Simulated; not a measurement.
# Cl2Mo, PBE with spin-orbit coupling: a self-consistent calculation at fixed positions

Program: an electronic-structure code (development build), plane waves with its own PAW datasets. The cell is a known structure type with other elements put in, then strained and with its atoms displaced. It was generated, and needn't be a real material.

## Input

Lengths are in Å, energies in eV and positions fractional. Keys for the starting density, mixing and convergence are left out.

```yaml
crystal:
  lattice:
    - [-0.001288, 3.282314, -0.009807]
    - [3.379437, -1.642493, -0.017875]
    - [0.062964, 1.658214, -5.776734]
  atoms:
    - { symbol: Cl, position: [0.501864, 0.803402, 0.781962] }
    - { symbol: Cl, position: [0.434025, 0.215334, 0.272114] }
    - { symbol: Mo, position: [0.878037, 0.830364, 0.011161], spin: 2, spin_axis: [0.01048, 0.27589, -0.96113] }
kpoints:
  mp_grid: { grid: [6, 5, 3], shift: [0.0, 0.0, 0.5] }
magnetization:
  noncollinear: true
  spin_orbit: true
scf:
  occupations: { method: methfessel_paxton, width: 0.0179 }
hamiltonian:
  pseudopotentials: { kind: paw_fr }
  xc: pbe
basis:
  ecutwfc: 420
```

## Result

- Free energy: -7115.3410 eV per cell, -2371.7803 eV per atom (its zero depends on the PAW datasets)
- Energy extrapolated to zero smearing: -7115.3410 eV per cell
- Valence electrons: 28
- k-points at the start of the run: 90
- Spin: spinor wavefunctions
- Total spin moment of the cell: about (0.8, 0.0, 0.1) μB

Electrons near each atom are the smooth valence density's integral over a sphere (radii in Å: Cl 1.28, Mo 1.40). The spheres may overlap, only waves up to 11 Å⁻¹ are summed, and the values aren't ionic charges. The spin moments are the program's own, under a smooth weight round each atom that overlaps its neighbours', so an atom can show some of a neighbour's spin and they needn't add up to the total.

| Atom | Electrons | Spin moment (x, y, z), μB |
|---|---|---|
| Cl 1 | 6.73 | 0.08, 0.01, 0.01 |
| Cl 2 | 6.27 | 0.06, 0.00, 0.00 |
| Mo 3 | 13.05 | 0.49, 0.03, 0.04 |

Long-wave Fourier components of the smooth valence density, as its integral over the cell times exp(-iG·r), in electrons:

| h k l | d, Å | Re | Im |
|---|---|---|---|
| 0 0 1 | 5.771 | 11.9 | -0.88 |
| 0 1 0 | 3.378 | 6.33 | 7.43 |
| 0 1 1 | 2.938 | -2.22 | 7.86 |
| 0 1 -1 | 2.893 | 9.52 | 7.51 |
| 0 0 2 | 2.886 | 1.19 | 1.24 |
| 1 0 1 | 2.868 | 4.03 | 4.70 |
| 1 -1 0 | 2.863 | 6.60 | -2.29 |
| 1 -1 1 | 2.860 | 0.43 | -3.28 |
| 1 0 0 | 2.850 | -0.89 | 3.88 |
| 1 0 2 | 2.357 | 8.85 | 2.76 |
| 1 -1 -1 | 2.345 | 9.51 | 0.53 |
| 1 -1 2 | 2.340 | 5.17 | -2.42 |
| 1 0 -1 | 2.327 | 4.52 | 4.48 |
| 0 1 2 | 2.214 | 1.83 | 4.75 |

This state isn't known to be the ground state.
